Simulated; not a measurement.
# H2, PBE: a self-consistent calculation at fixed positions

Program: an electronic-structure code (development build), plane waves with its own PAW datasets. The cell is a crystal's, with a point defect. It was generated, and needn't be a real material.

## Input

Lengths are in Å, energies in eV and positions fractional. Keys for the starting density, mixing and convergence are left out.

```yaml
crystal:
  lattice:
    - [0.012178, 2.589841, 2.569308]
    - [2.599481, 0.007971, 2.573515]
    - [2.606822, 2.601389, 0.00063]
  atoms:
    - { symbol: H, position: [0.204731, 0.299707, 0.263764] }
    - { symbol: H, position: [0.792087, 0.814824, 0.679267] }
kpoints:
  mp_grid: { grid: [6, 6, 6], shift: [0.5, 0.0, 0.0] }
magnetization:
  spin_polarized: false
scf:
  occupations: { method: fermi_dirac }
  lower_state_search: "off"
hamiltonian:
  pseudopotentials: { kind: paw }
  xc: pbe
basis:
  ecutwfc: 420
```

## Result

- Free energy: -27.0182 eV per cell, -13.5091 eV per atom (its zero depends on the PAW datasets)
- Energy extrapolated to zero smearing: -27.0087 eV per cell
- Valence electrons: 2
- k-points at the start of the run: 108
- Spin: not polarised

Electrons near each atom are the smooth valence density's integral over a sphere (radii in Å: H 0.66). The spheres may overlap, only waves up to 11 Å⁻¹ are summed, and the values aren't ionic charges.

| Atom | Electrons |
|---|---|
| H 1 | 0.39 |
| H 2 | 0.39 |

Long-wave Fourier components of the smooth valence density, as its integral over the cell times exp(-iG·r), in electrons:

| h k l | d, Å | Re | Im |
|---|---|---|---|
| 1 1 1 | 2.995 | -0.08 | 0.01 |
| 0 0 1 | 2.994 | -0.33 | -0.06 |
| 0 1 0 | 2.982 | 0.07 | -0.02 |
| 1 0 0 | 2.976 | 0.34 | 0.00 |
| 0 1 1 | 2.597 | -0.81 | 0.15 |
| 1 0 1 | 2.592 | -0.84 | -0.16 |
| 1 1 0 | 2.571 | -0.72 | 0.26 |
| 1 1 2 | 1.841 | 0.47 | 0.00 |
| 1 2 1 | 1.829 | 0.40 | -0.23 |
| 1 -1 0 | 1.828 | 0.43 | 0.17 |
| 0 1 -1 | 1.827 | 0.38 | -0.23 |
| 1 0 -1 | 1.825 | 0.38 | -0.07 |
| 2 1 1 | 1.824 | 0.43 | -0.07 |
| 1 2 2 | 1.568 | -0.05 | 0.02 |

This state isn't known to be the ground state.
